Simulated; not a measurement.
# Sr2Cu3S2O2, LDA: a self-consistent calculation at fixed positions

Program: an electronic-structure code (development build), plane waves with its own PAW datasets. The cell is strained, with displaced atoms. It was generated, and needn't be a real material.

## Input

Lengths are in Å, energies in eV and positions fractional. Keys for the starting density, mixing and convergence are left out.

```yaml
crystal:
  lattice:
    - [-0.000783, 3.93421, -0.000563]
    - [3.933476, -0.000783, 0.000693]
    - [1.964737, 1.968023, -9.140683]
  atoms:
    - { symbol: Sr, position: [0.576111, 0.591143, 0.814727] }
    - { symbol: Sr, position: [0.425568, 0.432239, 0.162082] }
    - { symbol: Cu, position: [0.014269, 0.978792, 0.011136] }
    - { symbol: S, position: [0.181723, 0.163529, 0.651641] }
    - { symbol: S, position: [0.814871, 0.830821, 0.343074] }
    - { symbol: Cu, position: [0.248033, 0.768271, 0.487009] }
    - { symbol: Cu, position: [0.765145, 0.266489, 0.480347] }
    - { symbol: O, position: [0.985145, 0.487065, 0.001533] }
    - { symbol: O, position: [0.492343, 0.000873, 0.007567] }
kpoints:
  mp_grid: { grid: [5, 5, 2], shift: [0.0, 0.0, 0.0] }
magnetization:
  spin_polarized: false
scf:
  occupations: { method: cold, width: 0.0365 }
hamiltonian:
  pseudopotentials: { kind: paw }
  xc: lda
basis:
  ecutwfc: 420
```

## Result

- Free energy: -29412.7171 eV per cell, -3268.0797 eV per atom (its zero depends on the PAW datasets)
- Energy extrapolated to zero smearing: -29412.7169 eV per cell
- Valence electrons: 101
- k-points at the start of the run: 26
- Spin: not polarised

Electrons near each atom are the smooth valence density's integral over a sphere (radii in Å: Sr 1.40, Cu 1.40, S 1.32, O 0.95). The spheres may overlap, only waves up to 11 Å⁻¹ are summed, and the values aren't ionic charges.

| Atom | Electrons |
|---|---|
| Sr 1 | 8.10 |
| Sr 2 | 8.24 |
| Cu 3 | 19.15 |
| S 4 | 5.36 |
| S 5 | 5.43 |
| Cu 6 | 18.63 |
| Cu 7 | 18.64 |
| O 8 | 5.66 |
| O 9 | 5.67 |

Long-wave Fourier components of the smooth valence density, as its integral over the cell times exp(-iG·r), in electrons:

| h k l | d, Å | Re | Im |
|---|---|---|---|
| 0 0 1 | 9.141 | -4.50 | -4.89 |
| 0 0 2 | 4.570 | 49.2 | 2.60 |
| 1 0 1 | 3.846 | 8.74 | -2.68 |
| 1 0 0 | 3.846 | 9.86 | -1.22 |
| 0 1 0 | 3.846 | 9.16 | 2.46 |
| 0 1 1 | 3.845 | 8.24 | 0.54 |
| 1 0 2 | 3.306 | 10.3 | -2.82 |
| 0 1 -1 | 3.305 | 9.29 | 2.65 |
| 1 0 -1 | 3.305 | 6.69 | 0.07 |
| 0 1 2 | 3.304 | 11.6 | -0.94 |
| 0 0 3 | 3.047 | -8.54 | -14.5 |
| 1 -1 0 | 2.782 | -9.95 | -4.76 |
| 1 1 1 | 2.781 | -9.64 | 0.47 |
| 1 0 3 | 2.679 | 23.2 | -1.58 |

This state isn't known to be the ground state.
